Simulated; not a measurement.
# Zr8O16, r2SCAN +U: a self-consistent calculation at fixed positions

Program: an electronic-structure code (development build), plane waves with its own PAW datasets. The cell is a crystal's, with a point defect. It was generated, and needn't be a real material.

## Input

Lengths are in Å, energies in eV and positions fractional. Keys for the starting density, mixing and convergence are left out.

```yaml
crystal:
  lattice:
    - [0.0, 5.16133718, 5.16133718]
    - [5.16133718, 0.0, 5.16133718]
    - [5.16133718, 5.16133718, 0.0]
  atoms:
    - { symbol: Zr, position: [0.00479998, 0.00479998, 0.00479998] }
    - { symbol: Zr, position: [0.00479998, 0.00479998, 0.48560006] }
    - { symbol: Zr, position: [0.00479998, 0.48560006, 0.00479998] }
    - { symbol: Zr, position: [0.0, 0.5, 0.5] }
    - { symbol: Zr, position: [0.48560006, 0.00479998, 0.00479998] }
    - { symbol: Zr, position: [0.5, 0.0, 0.5] }
    - { symbol: Zr, position: [0.5, 0.5, 0.0] }
    - { symbol: Zr, position: [0.5, 0.5, 0.5] }
    - { symbol: O, position: [0.125, 0.125, 0.125] }
    - { symbol: O, position: [0.125, 0.125, 0.625] }
    - { symbol: O, position: [0.125, 0.625, 0.125] }
    - { symbol: O, position: [0.125, 0.625, 0.625] }
    - { symbol: O, position: [0.625, 0.125, 0.125] }
    - { symbol: O, position: [0.625, 0.125, 0.625] }
    - { symbol: O, position: [0.625, 0.625, 0.125] }
    - { symbol: O, position: [0.625, 0.625, 0.625] }
    - { symbol: O, position: [0.375, 0.375, 0.375] }
    - { symbol: O, position: [0.375, 0.375, 0.875] }
    - { symbol: O, position: [0.375, 0.875, 0.375] }
    - { symbol: O, position: [0.375, 0.875, 0.875] }
    - { symbol: O, position: [0.875, 0.375, 0.375] }
    - { symbol: O, position: [0.875, 0.375, 0.875] }
    - { symbol: O, position: [0.875, 0.875, 0.375] }
    - { symbol: O, position: [0.875, 0.875, 0.875], spin: 1.0 }
kpoints:
  mp_grid: { grid: [3, 3, 3], shift: [0.0, 0.0, 0.0] }
magnetization:
  spin_polarized: true
scf:
  occupations: { method: fermi_dirac, width: 0.0321 }
hamiltonian:
  pseudopotentials: { kind: paw }
  xc: r2scan
  hubbard:
    projectors: all-electron-ortho-atomic
    sites: [{ species: O, l: p, u_eff: 8.86 }]
basis:
  ecutwfc: 500
total_charge: 1
```

## Result

- Free energy: -42661.1964 eV per cell, -1777.5498 eV per atom (its zero depends on the PAW datasets)
- Energy extrapolated to zero smearing: -42661.1964 eV per cell
- Valence electrons: 191
- k-points at the start of the run: 14 (the crystal's symmetry wasn't imposed)
- Spin: collinear
- Total spin moment of the cell: about 1.0 μB

Electrons near each atom are the smooth valence density's integral over a sphere (radii in Å: Zr 1.40, O 0.95). The spheres may overlap, only waves up to 11 Å⁻¹ are summed, and the values aren't ionic charges. The spin moments are the program's own, from other spheres that don't overlap.

| Atom | Electrons | Spin moment, μB |
|---|---|---|
| Zr 1 | 9.74 | 0.00 |
| Zr 2 | 9.74 | 0.00 |
| Zr 3 | 9.74 | 0.00 |
| Zr 4 | 9.71 | 0.00 |
| Zr 5 | 9.74 | 0.00 |
| Zr 6 | 9.71 | 0.00 |
| Zr 7 | 9.71 | 0.00 |
| Zr 8 | 9.71 | 0.00 |
| O 9 | 5.98 | 0.01 |
| O 10 | 5.90 | 0.00 |
| O 11 | 5.90 | 0.00 |
| O 12 | 5.90 | 0.05 |
| O 13 | 5.90 | 0.05 |
| O 14 | 5.90 | 0.00 |
| O 15 | 5.90 | 0.00 |
| O 16 | 5.91 | 0.00 |
| O 17 | 5.91 | 0.01 |
| O 18 | 5.92 | 0.00 |
| O 19 | 5.92 | 0.00 |
| O 20 | 5.92 | 0.00 |
| O 21 | 5.92 | 0.00 |
| O 22 | 5.92 | 0.00 |
| O 23 | 5.92 | 0.00 |
| O 24 | 5.60 | 0.85 |

Long-wave Fourier components of the smooth valence density, as its integral over the cell times exp(-iG·r), in electrons:

| h k l | d, Å | Re | Im |
|---|---|---|---|
| 0 0 1 | 5.960 | -0.20 | -1.80 |
| 0 1 0 | 5.960 | -0.20 | -1.80 |
| 1 0 0 | 5.960 | -0.20 | -1.80 |
| 1 1 1 | 5.960 | 0.20 | -1.80 |
| 0 1 1 | 5.161 | 0.00 | -2.21 |
| 1 0 1 | 5.161 | 0.00 | -2.33 |
| 1 1 0 | 5.161 | 0.00 | -2.33 |
| 1 2 1 | 3.650 | 0.18 | 0.00 |
| 2 1 1 | 3.650 | 0.32 | 0.00 |
| 0 1 -1 | 3.650 | -0.32 | 0.00 |
| 1 0 -1 | 3.650 | -0.18 | 0.00 |
| 1 1 2 | 3.650 | 0.18 | 0.00 |
| 1 -1 0 | 3.650 | -0.18 | 0.00 |
| 0 1 2 | 3.112 | 0.05 | -0.47 |

This state isn't known to be the ground state.
